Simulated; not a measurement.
# Ba2Bi2F8, a composed functional: a self-consistent calculation at fixed positions

Program: an electronic-structure code (development build), plane waves with its own PAW datasets. The cell is a known structure type with other elements put in, at an estimated volume. It was generated, and needn't be a real material.

## Input

Lengths are in Å, energies in eV and positions fractional. Keys for the starting density, mixing and convergence are left out.

```yaml
crystal:
  lattice:
    - [4.36782, 0.0, 0.0]
    - [2.18391, -7.67994, 0.0]
    - [0.0, 0.0, -6.15925]
  atoms:
    - { symbol: Ba, position: [0.85166, 0.29668, 0.4658] }
    - { symbol: Ba, position: [0.14834, 0.70332, 0.9658] }
    - { symbol: Bi, position: [0.41447, 0.17106, 0.0] }
    - { symbol: Bi, position: [0.58553, 0.82894, 0.5] }
    - { symbol: F, position: [0.3045, 0.391, 0.1955] }
    - { symbol: F, position: [0.6955, 0.609, 0.6955] }
    - { symbol: F, position: [0.3347, 0.3306, 0.735] }
    - { symbol: F, position: [0.6653, 0.6694, 0.235] }
    - { symbol: F, position: [0.4755, 0.049, 0.3108] }
    - { symbol: F, position: [0.5245, 0.951, 0.8108] }
    - { symbol: F, position: [0.9211, 0.1578, 0.0092] }
    - { symbol: F, position: [0.0789, 0.8422, 0.5092] }
kpoints:
  mp_grid: { grid: [4, 3, 3], shift: [0.0, 0.5, 0.0] }
magnetization:
  spin_polarized: false
scf:
  occupations: { method: fermi_dirac }
  lower_state_search: "off"
hamiltonian:
  pseudopotentials: { kind: paw }
  xc: { exchange: { rpw86: 0.75, slater: 0.25 }, correlation: pbesol }
basis:
  ecutwfc: 420
```

## Result

- Free energy: -43114.1933 eV per cell, -3592.8494 eV per atom (its zero depends on the PAW datasets)
- Energy extrapolated to zero smearing: -43114.1033 eV per cell
- Valence electrons: 106
- k-points at the start of the run: 14
- Spin: not polarised

Electrons near each atom are the smooth valence density's integral over a sphere (radii in Å: Ba 1.40, Bi 1.40, F 0.96). The spheres may overlap, only waves up to 11 Å⁻¹ are summed, and the values aren't ionic charges.

| Atom | Electrons |
|---|---|
| Ba 1 | 7.33 |
| Ba 2 | 7.33 |
| Bi 3 | 13.22 |
| Bi 4 | 13.22 |
| F 5 | 6.74 |
| F 6 | 6.74 |
| F 7 | 6.75 |
| F 8 | 6.75 |
| F 9 | 6.81 |
| F 10 | 6.81 |
| F 11 | 6.74 |
| F 12 | 6.74 |

Long-wave Fourier components of the smooth valence density, as its integral over the cell times exp(-iG·r), in electrons:

| h k l | d, Å | Re | Im |
|---|---|---|---|
| 0 1 0 | 7.680 | 11.1 | 0.00 |
| 0 1 1 | 4.805 | -3.20 | -19.1 |
| 0 1 -1 | 4.805 | 3.20 | -19.1 |
| 1 0 0 | 4.201 | -23.0 | 0.00 |
| 1 1 0 | 4.201 | -23.0 | 0.00 |
| 0 2 0 | 3.840 | -17.7 | 0.00 |
| 1 0 1 | 3.471 | -0.22 | -12.5 |
| 1 0 -1 | 3.471 | 0.22 | -12.5 |
| 1 1 1 | 3.471 | 0.22 | 12.5 |
| 1 1 -1 | 3.471 | -0.22 | 12.5 |
| 1 2 0 | 3.323 | 5.17 | 0.00 |
| 1 -1 0 | 3.323 | 5.17 | 0.00 |
| 0 2 1 | 3.259 | -4.89 | -23.7 |
| 0 2 -1 | 3.259 | 4.89 | -23.7 |

This state isn't known to be the ground state.
